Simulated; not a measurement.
# Cs2PtCl6, PBE0: a self-consistent calculation at fixed positions

Program: an electronic-structure code (development build), plane waves with its own PAW datasets. The cell matches entry 1010402 of the Crystallography Open Database, at 1.046 times its volume per atom.

## Input

Lengths are in Å, energies in eV and positions fractional. Keys for the starting density, mixing and convergence are left out.

```yaml
crystal:
  lattice:
    - [0.0, 5.170015, 5.170015]
    - [5.170015, 0.0, 5.170015]
    - [5.170015, 5.170015, 0.0]
  atoms:
    - { symbol: Cs, position: [0.25, 0.25, 0.25] }
    - { symbol: Cs, position: [0.75, 0.75, 0.75] }
    - { symbol: Pt, position: [0.0, 0.0, 0.0] }
    - { symbol: Cl, position: [0.76, 0.24, 0.24] }
    - { symbol: Cl, position: [0.24, 0.76, 0.24] }
    - { symbol: Cl, position: [0.24, 0.76, 0.76] }
    - { symbol: Cl, position: [0.76, 0.24, 0.76] }
    - { symbol: Cl, position: [0.24, 0.24, 0.76] }
    - { symbol: Cl, position: [0.76, 0.76, 0.24] }
kpoints:
  mp_grid: { grid: [2, 2, 2], shift: [0, 0, 0] }
magnetization:
  spin_polarized: false
scf:
  occupations: { method: cold, width: 0.0322 }
hamiltonian:
  pseudopotentials: { kind: paw }
  xc: pbe0
basis:
  ecutwfc: 420
```

## Result

The hybrid ran on the mesh above. Its free energy and density were then corrected to a 3×3×3 mesh, by adding the change that a PBE run showed between the two meshes.

- Free energy: -30365.0636 eV per cell, -3373.8960 eV per atom (its zero depends on the PAW datasets)
- Valence electrons: 78
- k-points at the start of the run: 3
- Spin: not polarised

Electrons near each atom are the smooth valence density's integral over a sphere (radii in Å: Cs 1.40, Pt 1.40, Cl 1.28). The spheres may overlap, only waves up to 11 Å⁻¹ are summed, and the values aren't ionic charges.

| Atom | Electrons |
|---|---|
| Cs 1 | 6.69 |
| Cs 2 | 6.69 |
| Pt 3 | 16.64 |
| Cl 4 | 6.16 |
| Cl 5 | 6.16 |
| Cl 6 | 6.16 |
| Cl 7 | 6.16 |
| Cl 8 | 6.16 |
| Cl 9 | 6.16 |

Long-wave Fourier components of the smooth valence density, as its integral over the cell times exp(-iG·r), in electrons:

| h k l | d, Å | Re | Im |
|---|---|---|---|
| 0 0 1 | 5.970 | 17.7 | 0.00 |
| 0 1 0 | 5.970 | 17.7 | 0.00 |
| 1 0 0 | 5.970 | 17.7 | 0.00 |
| 1 1 1 | 5.970 | 17.7 | 0.00 |
| 0 1 1 | 5.170 | 14.0 | 0.00 |
| 1 0 1 | 5.170 | 14.0 | 0.00 |
| 1 1 0 | 5.170 | 14.0 | 0.00 |
| 1 2 1 | 3.656 | 11.9 | 0.00 |
| 2 1 1 | 3.656 | 11.9 | 0.00 |
| 0 1 -1 | 3.656 | 11.9 | 0.00 |
| 1 0 -1 | 3.656 | 11.9 | 0.00 |
| 1 1 2 | 3.656 | 11.9 | 0.00 |
| 1 -1 0 | 3.656 | 11.9 | 0.00 |
| 0 1 2 | 3.118 | 10.6 | 0.00 |

This state isn't known to be the ground state.
